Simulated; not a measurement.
# CrKPS7, r2SCAN: a self-consistent calculation at fixed positions

Program: an electronic-structure code (development build), plane waves with its own PAW datasets. The cell is a crystal's, with a point defect. It was generated, and needn't be a real material.

## Input

Lengths are in Å, energies in eV and positions fractional. Keys for the starting density, mixing and convergence are left out.

```yaml
crystal:
  lattice:
    - [4.177877, 4.725627, 0.014461]
    - [4.144769, -4.696216, -0.018041]
    - [0.858329, -0.01815, -6.163166]
  atoms:
    - { symbol: Cr, position: [0.517145, 0.509027, 0.995234] }
    - { symbol: K, position: [0.078804, 0.891955, 0.505435] }
    - { symbol: P, position: [0.646758, 0.933674, 0.091279] }
    - { symbol: S, position: [0.822505, 0.452844, 0.764929] }
    - { symbol: S, position: [0.514056, 0.175736, 0.246258] }
    - { symbol: S, position: [0.503857, 0.853967, 0.83636] }
    - { symbol: S, position: [0.137045, 0.475849, 0.196018] }
    - { symbol: S, position: [0.304677, 0.367335, 0.727717] }
    - { symbol: S, position: [0.603869, 0.668967, 0.267183] }
    - { symbol: S, position: [0.963308, 0.044614, 0.994032] }
kpoints:
  mp_grid: { grid: [3, 3, 3], shift: [0.0, 0.0, 0.5] }
magnetization:
  spin_polarized: false
scf:
  occupations: { method: fermi_dirac, width: 0.0399 }
  lower_state_search: "off"
hamiltonian:
  pseudopotentials: { kind: paw }
  xc: r2scan
total_charge: -1
basis:
  ecutwfc: 500
```

## Result

- Free energy: -12020.7804 eV per cell, -1202.0780 eV per atom (its zero depends on the PAW datasets)
- Energy extrapolated to zero smearing: -12020.7585 eV per cell
- Valence electrons: 71
- k-points at the start of the run: 14
- Spin: not polarised

Electrons near each atom are the smooth valence density's integral over a sphere (radii in Å: Cr 1.40, K 1.40, P 1.39, S 1.32). The spheres may overlap, only waves up to 11 Å⁻¹ are summed, and the values aren't ionic charges.

| Atom | Electrons |
|---|---|
| Cr 1 | 13.68 |
| K 2 | 7.82 |
| P 3 | 6.06 |
| S 4 | 5.08 |
| S 5 | 5.44 |
| S 6 | 5.62 |
| S 7 | 5.03 |
| S 8 | 5.06 |
| S 9 | 5.83 |
| S 10 | 5.38 |

Long-wave Fourier components of the smooth valence density, as its integral over the cell times exp(-iG·r), in electrons:

| h k l | d, Å | Re | Im |
|---|---|---|---|
| 1 0 0 | 6.228 | -13.2 | 1.49 |
| 0 1 0 | 6.179 | -8.57 | 3.46 |
| 0 0 1 | 6.163 | 16.8 | -1.72 |
| 1 -1 0 | 4.711 | 15.0 | 1.98 |
| 0 1 1 | 4.621 | -8.69 | -4.30 |
| 1 0 1 | 4.618 | -14.1 | 9.77 |
| 1 0 -1 | 4.177 | -15.8 | 4.14 |
| 0 1 -1 | 4.145 | -10.9 | -0.12 |
| 1 1 0 | 4.121 | 8.69 | -0.59 |
| 1 -1 -1 | 3.755 | 6.70 | 10.1 |
| 1 -1 1 | 3.730 | 9.57 | 10.8 |
| 1 1 1 | 3.668 | 9.67 | -0.89 |
| 1 1 -1 | 3.226 | 0.12 | -4.43 |
| 2 0 0 | 3.114 | 16.1 | -8.97 |

This state isn't known to be the ground state.
